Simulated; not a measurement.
# Na4ZnGe2, PBE: a self-consistent calculation at fixed positions

Program: an electronic-structure code (development build), plane waves with its own PAW datasets. The cell is disordered. It was generated, and needn't be a real material.

## Input

Lengths are in Å, energies in eV and positions fractional. Keys for the starting density, mixing and convergence are left out.

```yaml
crystal:
  lattice:
    - [5.335703, -1.035685, -0.196734]
    - [1.030795, 6.225524, 0.30949]
    - [-2.078738, 0.474227, 5.547311]
  atoms:
    - { symbol: Na, position: [0.857339, 0.464616, 0.444055] }
    - { symbol: Na, position: [0.194183, 0.265451, 0.083458] }
    - { symbol: Zn, position: [0.532673, 0.86217, 0.092343] }
    - { symbol: Ge, position: [0.735785, 0.932737, 0.7504] }
    - { symbol: Ge, position: [0.087491, 0.738392, 0.153169] }
    - { symbol: Na, position: [0.595121, 0.483313, 0.847503] }
    - { symbol: Na, position: [0.157831, 0.00836, 0.56239] }
kpoints:
  mp_grid: { grid: [4, 3, 4], shift: [0.5, 0.0, 0.5] }
magnetization:
  spin_polarized: false
scf:
  occupations: { method: fermi_dirac }
  lower_state_search: "off"
hamiltonian:
  pseudopotentials: { kind: paw }
  xc: pbe
basis:
  ecutwfc: 420
```

## Result

- Free energy: -17854.1872 eV per cell, -2550.5982 eV per atom (its zero depends on the PAW datasets)
- Energy extrapolated to zero smearing: -17854.1495 eV per cell
- Valence electrons: 76
- k-points at the start of the run: 24
- Spin: not polarised

Electrons near each atom are the smooth valence density's integral over a sphere (radii in Å: Na 1.40, Zn 1.40, Ge 1.40). The spheres may overlap, only waves up to 11 Å⁻¹ are summed, and the values aren't ionic charges.

| Atom | Electrons |
|---|---|
| Na 1 | 8.26 |
| Na 2 | 8.27 |
| Zn 3 | 11.05 |
| Ge 4 | 12.71 |
| Ge 5 | 12.75 |
| Na 6 | 8.30 |
| Na 7 | 8.31 |

Long-wave Fourier components of the smooth valence density, as its integral over the cell times exp(-iG·r), in electrons:

| h k l | d, Å | Re | Im |
|---|---|---|---|
| 0 1 0 | 6.303 | 9.10 | 15.1 |
| 0 0 1 | 5.457 | 12.6 | -0.76 |
| 1 0 0 | 5.003 | 4.41 | 4.42 |
| 1 0 -1 | 4.721 | 6.06 | 5.21 |
| 0 1 1 | 4.255 | 5.21 | 15.1 |
| 0 1 -1 | 4.007 | -5.35 | 0.39 |
| 1 -1 0 | 3.925 | 3.16 | -2.10 |
| 1 1 0 | 3.913 | -8.01 | -4.55 |
| 1 -1 -1 | 3.883 | 9.77 | -4.58 |
| 1 1 -1 | 3.682 | -3.53 | 3.09 |
| 0 2 0 | 3.152 | 8.23 | 19.3 |
| 1 0 1 | 3.128 | -26.2 | -13.5 |
| 1 0 -2 | 2.924 | 22.6 | -4.24 |
| 1 1 1 | 2.840 | -7.67 | 13.5 |

This state isn't known to be the ground state.
